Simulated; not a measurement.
# VBr2, HSE06: a self-consistent calculation at fixed positions

Program: an electronic-structure code (development build), plane waves with its own PAW datasets. The cell is a known structure type with other elements put in, at an estimated volume. It was generated, and needn't be a real material.

## Input

Lengths are in Å, energies in eV and positions fractional. Keys for the starting density, mixing and convergence are left out.

```yaml
crystal:
  lattice:
    - [3.834142, 0.0, 0.0]
    - [-1.917071, 3.320466, 0.0]
    - [0.0, 0.0, 6.325521]
  atoms:
    - { symbol: V, position: [0.0, 0.0, 0.0], spin: 2.0 }
    - { symbol: Br, position: [0.33333, 0.66667, 0.25], spin: 0.0 }
    - { symbol: Br, position: [0.66667, 0.33333, 0.75], spin: 0.0 }
kpoints:
  mp_grid: { grid: [5, 5, 3], shift: [0, 0, 0] }
magnetization:
  spin_polarized: true
scf:
  occupations: { method: fermi_dirac }
hamiltonian:
  pseudopotentials: { kind: paw }
  xc: hse06
basis:
  ecutwfc: 420
```

## Result

- Free energy: -8485.3564 eV per cell, -2828.4521 eV per atom (its zero depends on the PAW datasets)
- Energy extrapolated to zero smearing: -8485.3564 eV per cell
- Valence electrons: 27
- k-points at the start of the run: 12
- Spin: collinear
- Total spin moment of the cell: about 3.0 μB

Electrons near each atom are the smooth valence density's integral over a sphere (radii in Å: V 1.40, Br 1.40). The spheres may overlap, only waves up to 11 Å⁻¹ are summed, and the values aren't ionic charges. The spin moments are the program's own, from other spheres that don't overlap.

| Atom | Electrons | Spin moment, μB |
|---|---|---|
| V 1 | 11.72 | 2.66 |
| Br 2 | 6.13 | -0.02 |
| Br 3 | 6.13 | -0.02 |

Long-wave Fourier components of the smooth valence density, as its integral over the cell times exp(-iG·r), in electrons:

| h k l | d, Å | Re | Im |
|---|---|---|---|
| 0 0 1 | 6.325 | 11.4 | 0.00 |
| 0 1 0 | 3.321 | 5.49 | 0.00 |
| 1 0 0 | 3.321 | 5.49 | 0.00 |
| 1 -1 0 | 3.321 | 5.49 | 0.00 |
| 0 0 2 | 3.163 | 2.38 | 0.00 |
| 0 1 1 | 2.940 | 12.9 | 0.00 |
| 0 1 -1 | 2.940 | 3.42 | 0.00 |
| 1 0 1 | 2.940 | 3.42 | 0.00 |
| 1 0 -1 | 2.940 | 12.9 | 0.00 |
| 1 -1 1 | 2.940 | 12.9 | 0.00 |
| 1 -1 -1 | 2.940 | 3.42 | 0.00 |
| 0 1 2 | 2.290 | 8.16 | 0.00 |
| 0 1 -2 | 2.290 | 8.06 | 0.00 |
| 1 0 2 | 2.290 | 8.06 | 0.00 |

This state isn't known to be the ground state.
